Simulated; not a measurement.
# BaHg3Tb, LDA +U with spin-orbit coupling: a self-consistent calculation at fixed positions

Program: an electronic-structure code (development build), plane waves with its own PAW datasets. The cell is a known structure type with other elements put in, at an estimated volume. It was generated, and needn't be a real material.

## Input

Lengths are in Å, energies in eV and positions fractional. Keys for the starting density, mixing and convergence are left out.

```yaml
crystal:
  lattice:
    - [5.083208, 0.0, 0.0]
    - [0.0, 5.083208, 0.0]
    - [0.0, 0.0, 5.083208]
  atoms:
    - { symbol: Ba, position: [0.5, 0.5, 0.5] }
    - { symbol: Hg, position: [0.5, 0.0, 0.0] }
    - { symbol: Hg, position: [0.0, 0.5, 0.0] }
    - { symbol: Hg, position: [0.0, 0.0, 0.5] }
    - { symbol: Tb, position: [0.0, 0.0, 0.0], spin: 6, spin_axis: [0.0, 0.0, 1.0] }
kpoints:
  mp_grid: { grid: [4, 4, 4], shift: [0.5, 0.5, 0.5] }
magnetization:
  noncollinear: true
  spin_orbit: true
scf:
  occupations: { method: cold, width: 0.0179 }
hamiltonian:
  pseudopotentials: { kind: paw_fr }
  xc: lda
  hubbard:
    projectors: all-electron-ortho-atomic
    sites: [{ species: Tb, l: f, u_eff: 2.14 }]
basis:
  ecutwfc: 420
```

## Result

- Free energy: -56211.8999 eV per cell, -11242.3800 eV per atom (its zero depends on the PAW datasets)
- Energy extrapolated to zero smearing: -56211.8999 eV per cell
- Valence electrons: 89
- k-points at the start of the run: 6
- Spin: spinor wavefunctions
- Total spin moment of the cell: about (0.0, 0.0, 6.0) μB

Electrons near each atom are the smooth valence density's integral over a sphere (radii in Å: Ba 1.40, Hg 1.40, Tb 1.40). The spheres may overlap, only waves up to 11 Å⁻¹ are summed, and the values aren't ionic charges. The spin moments are the program's own, under a smooth weight round each atom that overlaps its neighbours', so an atom can show some of a neighbour's spin and they needn't add up to the total.

| Atom | Electrons | Spin moment (x, y, z), μB |
|---|---|---|
| Ba 1 | 7.34 | 0.00, 0.00, 0.00 |
| Hg 2 | 18.85 | 0.00, 0.00, 0.04 |
| Hg 3 | 18.85 | 0.00, 0.00, 0.04 |
| Hg 4 | 18.85 | 0.00, 0.00, 0.04 |
| Tb 5 | 17.54 | 0.00, 0.00, 5.66 |

Eigenvalues of the Hubbard occupation matrices (spin and orbital together):

- Tb 5 4f: 0.01 0.03 0.03 0.03 0.04 0.05 0.99 1.00 1.00 1.00 1.00 1.00 1.00 1.00

Long-wave Fourier components of the smooth valence density, as its integral over the cell times exp(-iG·r), in electrons:

| h k l | d, Å | Re | Im |
|---|---|---|---|
| 0 0 1 | 5.083 | 25.7 | 0.00 |
| 0 1 0 | 5.083 | 25.7 | 0.00 |
| 1 0 0 | 5.083 | 25.7 | 0.00 |
| 0 1 1 | 3.594 | 3.34 | 0.00 |
| 0 1 -1 | 3.594 | 3.34 | 0.00 |
| 1 0 1 | 3.594 | 3.34 | 0.00 |
| 1 0 -1 | 3.594 | 3.34 | 0.00 |
| 1 1 0 | 3.594 | 3.34 | 0.00 |
| 1 -1 0 | 3.594 | 3.34 | 0.00 |
| 1 1 1 | 2.935 | -28.6 | 0.00 |
| 1 1 -1 | 2.935 | -28.6 | 0.00 |
| 1 -1 1 | 2.935 | -28.6 | 0.00 |
| 1 -1 -1 | 2.935 | -28.6 | 0.00 |
| 0 0 2 | 2.542 | 44.1 | 0.00 |

This state isn't known to be the ground state. An open f shell has many self-consistent states, and a run often ends in a higher one.
